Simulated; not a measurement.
# YPd2Sn, PBE: a self-consistent calculation at fixed positions

Program: an electronic-structure code (development build), plane waves with its own PAW datasets. The cell is strained, with displaced atoms. It was generated, and needn't be a real material.

## Input

Lengths are in Å, energies in eV and positions fractional. Keys for the starting density, mixing and convergence are left out.

```yaml
crystal:
  lattice:
    - [0.035341, 3.338394, 3.370152]
    - [3.418616, 0.005566, 3.399927]
    - [3.371785, 3.321338, 0.052397]
  atoms:
    - { symbol: "Y", position: [0.492338, 0.500645, 0.45711] }
    - { symbol: Pd, position: [0.387358, 0.221693, 0.187564] }
    - { symbol: Pd, position: [0.734305, 0.781442, 0.746794] }
    - { symbol: Sn, position: [0.028441, 0.000408, 0.948156] }
kpoints:
  mp_grid: { grid: [5, 5, 5], shift: [0.5, 0.5, 0.0] }
magnetization:
  spin_polarized: false
scf:
  occupations: { method: cold, width: 0.0103 }
  lower_state_search: "off"
hamiltonian:
  pseudopotentials: { kind: paw }
  xc: pbe
basis:
  ecutwfc: 420
```

## Result

- Free energy: -23821.3459 eV per cell, -5955.3365 eV per atom (its zero depends on the PAW datasets)
- Energy extrapolated to zero smearing: -23821.3459 eV per cell
- Valence electrons: 61
- k-points at the start of the run: 63
- Spin: not polarised

Electrons near each atom are the smooth valence density's integral over a sphere (radii in Å: Y 1.40, Pd 1.40, Sn 1.40). The spheres may overlap, only waves up to 11 Å⁻¹ are summed, and the values aren't ionic charges.

| Atom | Electrons |
|---|---|
| Y 1 | 9.08 |
| Pd 2 | 17.49 |
| Pd 3 | 17.41 |
| Sn 4 | 12.42 |

Long-wave Fourier components of the smooth valence density, as the integral over the cell of the density times exp(-iG·r), in electrons:

| h k l | d, Å | Re | Im |
|---|---|---|---|
| 1 1 1 | 3.909 | 6.23 | -1.26 |
| 0 1 0 | 3.900 | 8.26 | -0.04 |
| 1 0 0 | 3.855 | -8.92 | 2.67 |
| 0 0 1 | 3.829 | 7.78 | 2.39 |
| 0 1 1 | 3.377 | -8.95 | -0.19 |
| 1 1 0 | 3.358 | -7.68 | 7.96 |
| 1 0 1 | 3.327 | -9.37 | 7.41 |
| 1 2 1 | 2.411 | 28.6 | -1.58 |
| 1 -1 0 | 2.374 | 23.7 | -6.25 |
| 2 1 1 | 2.372 | 23.0 | -7.19 |
| 1 1 2 | 2.366 | 27.3 | 5.32 |
| 0 1 -1 | 2.355 | 27.6 | -7.01 |
| 1 0 -1 | 2.353 | 21.3 | -11.9 |
| 0 2 1 | 2.047 | -5.81 | -0.58 |

This state isn't known to be the ground state.
